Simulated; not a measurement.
# Fe2AlB2, a composed functional: a self-consistent calculation at fixed positions

Program: an electronic-structure code (development build), plane waves with its own PAW datasets. The cell is strained, with displaced atoms. It was generated, and needn't be a real material.

## Input

Lengths are in Å, energies in eV and positions fractional. Keys for the starting density, mixing and convergence are left out.

```yaml
crystal:
  lattice:
    - [2.901363, 0.001331, 0.000452]
    - [1.448177, -5.46739, 0.000232]
    - [-0.000442, 3.0e-06, -2.837654]
  atoms:
    - { symbol: Fe, position: [0.116652, 0.703541, 0.024407], spin: 4.0 }
    - { symbol: Fe, position: [0.862222, 0.289686, 0.977611], spin: -4.0 }
    - { symbol: Al, position: [0.511391, 0.98525, 0.513132] }
    - { symbol: B, position: [0.685982, 0.575576, 0.498106] }
    - { symbol: B, position: [0.325391, 0.419022, 0.492821] }
kpoints:
  mp_grid: { grid: [6, 4, 6], shift: [0, 0, 0] }
magnetization:
  spin_polarized: true
scf:
  occupations: { method: fermi_dirac }
hamiltonian:
  pseudopotentials: { kind: paw }
  xc: { exchange: pbesol, correlation: pbesol, exx: { coeff: 0.345 } }
basis:
  ecutwfc: 420
```

## Result

- Free energy: -9758.2316 eV per cell, -1951.6463 eV per atom (its zero depends on the PAW datasets)
- Energy extrapolated to zero smearing: -9758.2302 eV per cell
- Valence electrons: 41
- k-points at the start of the run: 76
- Spin: collinear
- Total spin moment of the cell: about -3.5 μB

Electrons near each atom are the smooth valence density's integral over a sphere (radii in Å: Fe 1.40, Al 1.40, B 1.15). The spheres may overlap, only waves up to 11 Å⁻¹ are summed, and the values aren't ionic charges. The spin moments are the program's own, from other spheres that don't overlap.

| Atom | Electrons | Spin moment, μB |
|---|---|---|
| Fe 1 | 16.61 | -1.89 |
| Fe 2 | 16.50 | -2.04 |
| Al 3 | 2.61 | 0.06 |
| B 4 | 3.67 | 0.03 |
| B 5 | 3.64 | 0.03 |

Long-wave Fourier components of the smooth valence density, as its integral over the cell times exp(-iG·r), in electrons:

| h k l | d, Å | Re | Im |
|---|---|---|---|
| 0 1 0 | 5.468 | -9.99 | -0.05 |
| 0 0 1 | 2.838 | 19.0 | -0.18 |
| 1 0 0 | 2.805 | 13.9 | 1.12 |
| 1 1 0 | 2.804 | 10.6 | 0.99 |
| 0 2 0 | 2.734 | -16.9 | -0.67 |
| 0 1 -1 | 2.519 | -6.64 | -0.28 |
| 0 1 1 | 2.519 | -0.82 | 0.06 |
| 1 -1 0 | 2.271 | -15.3 | -0.82 |
| 1 2 0 | 2.269 | -17.3 | -2.00 |
| 1 0 -1 | 1.995 | 13.6 | 0.92 |
| 1 1 -1 | 1.995 | 5.99 | 0.58 |
| 1 0 1 | 1.995 | 10.1 | 0.58 |
| 1 1 1 | 1.994 | 10.3 | 0.87 |
| 0 2 -1 | 1.969 | -13.1 | -0.58 |

This state isn't known to be the ground state.
